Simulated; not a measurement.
# KO3Tb, PBEsol +U with spin-orbit coupling: a self-consistent calculation at fixed positions

Program: an electronic-structure code (development build), plane waves with its own PAW datasets. The cell is a known structure type with other elements put in, then strained and with its atoms displaced. It was generated, and needn't be a real material.

## Input

Lengths are in Å, energies in eV and positions fractional. Keys for the starting density, mixing and convergence are left out.

```yaml
crystal:
  lattice:
    - [4.226978, 0.007571, -0.002844]
    - [0.007571, 4.236467, -0.003113]
    - [-0.002844, -0.003113, 4.226957]
  atoms:
    - { symbol: K, position: [0.49667, 0.497842, 0.50327] }
    - { symbol: O, position: [0.493749, 0.999929, 0.032713] }
    - { symbol: O, position: [0.985338, 0.482621, 0.011034] }
    - { symbol: O, position: [0.016934, 0.004173, 0.522208] }
    - { symbol: Tb, position: [0.999862, 0.963833, 0.996025], spin: 6, spin_axis: [-0.00067, -0.00074, 1.0] }
kpoints:
  mp_grid: { grid: [4, 4, 4], shift: [0.0, 0.0, 0.5] }
magnetization:
  noncollinear: true
  spin_orbit: true
scf:
  occupations: { method: gaussian, width: 0.0141 }
hamiltonian:
  pseudopotentials: { kind: paw_fr }
  xc: pbesol
  hubbard:
    projectors: all-electron-ortho-atomic
    sites: [{ species: Tb, l: f, u_eff: 5.77 }]
basis:
  ecutwfc: 420
```

## Result

- Free energy: -13047.9319 eV per cell, -2609.5864 eV per atom (its zero depends on the PAW datasets)
- Energy extrapolated to zero smearing: -13047.9317 eV per cell
- Valence electrons: 46
- k-points at the start of the run: 64
- Spin: spinor wavefunctions
- Total spin moment of the cell: about (-0.1, 6.0, 0.0) μB

Electrons near each atom are the smooth valence density's integral over a sphere (radii in Å: K 1.40, O 0.95, Tb 1.40). The spheres may overlap, only waves up to 11 Å⁻¹ are summed, and the values aren't ionic charges. The spin moments are the program's own, under a smooth weight round each atom that overlaps its neighbours', so an atom can show some of a neighbour's spin and they needn't add up to the total.

| Atom | Electrons | Spin moment (x, y, z), μB |
|---|---|---|
| K 1 | 7.86 | 0.00, 0.00, 0.00 |
| O 2 | 5.59 | -0.01, -0.01, 0.00 |
| O 3 | 5.60 | 0.00, 0.02, 0.00 |
| O 4 | 5.63 | -0.01, 0.16, 0.00 |
| Tb 5 | 17.26 | -0.06, 6.29, 0.05 |

Eigenvalues of the Hubbard occupation matrices (spin and orbital together):

- Tb 5 4f: 0.00 0.03 0.04 0.04 0.11 0.12 0.20 0.99 0.99 0.99 0.99 0.99 1.00 1.00

Long-wave Fourier components of the smooth valence density, as its integral over the cell times exp(-iG·r), in electrons:

| h k l | d, Å | Re | Im |
|---|---|---|---|
| 0 1 0 | 4.236 | 12.5 | 2.37 |
| 1 0 0 | 4.227 | 12.8 | -0.41 |
| 0 0 1 | 4.227 | 12.8 | -0.22 |
| 1 1 0 | 2.998 | 11.6 | 1.07 |
| 0 1 -1 | 2.994 | 11.6 | 2.06 |
| 1 0 -1 | 2.991 | 11.9 | -0.59 |
| 0 1 1 | 2.990 | 11.4 | 2.46 |
| 1 -1 0 | 2.987 | 11.6 | -2.97 |
| 1 0 1 | 2.987 | 12.0 | 2.25 |
| 1 1 -1 | 2.447 | -5.94 | -0.28 |
| 1 1 1 | 2.443 | -6.06 | 3.47 |
| 1 -1 1 | 2.439 | -5.99 | -0.05 |
| 1 -1 -1 | 2.439 | -6.14 | -3.81 |
| 0 2 0 | 2.118 | 20.1 | 4.14 |

This state isn't known to be the ground state. An open f shell has many self-consistent states, and a run often ends in a higher one.
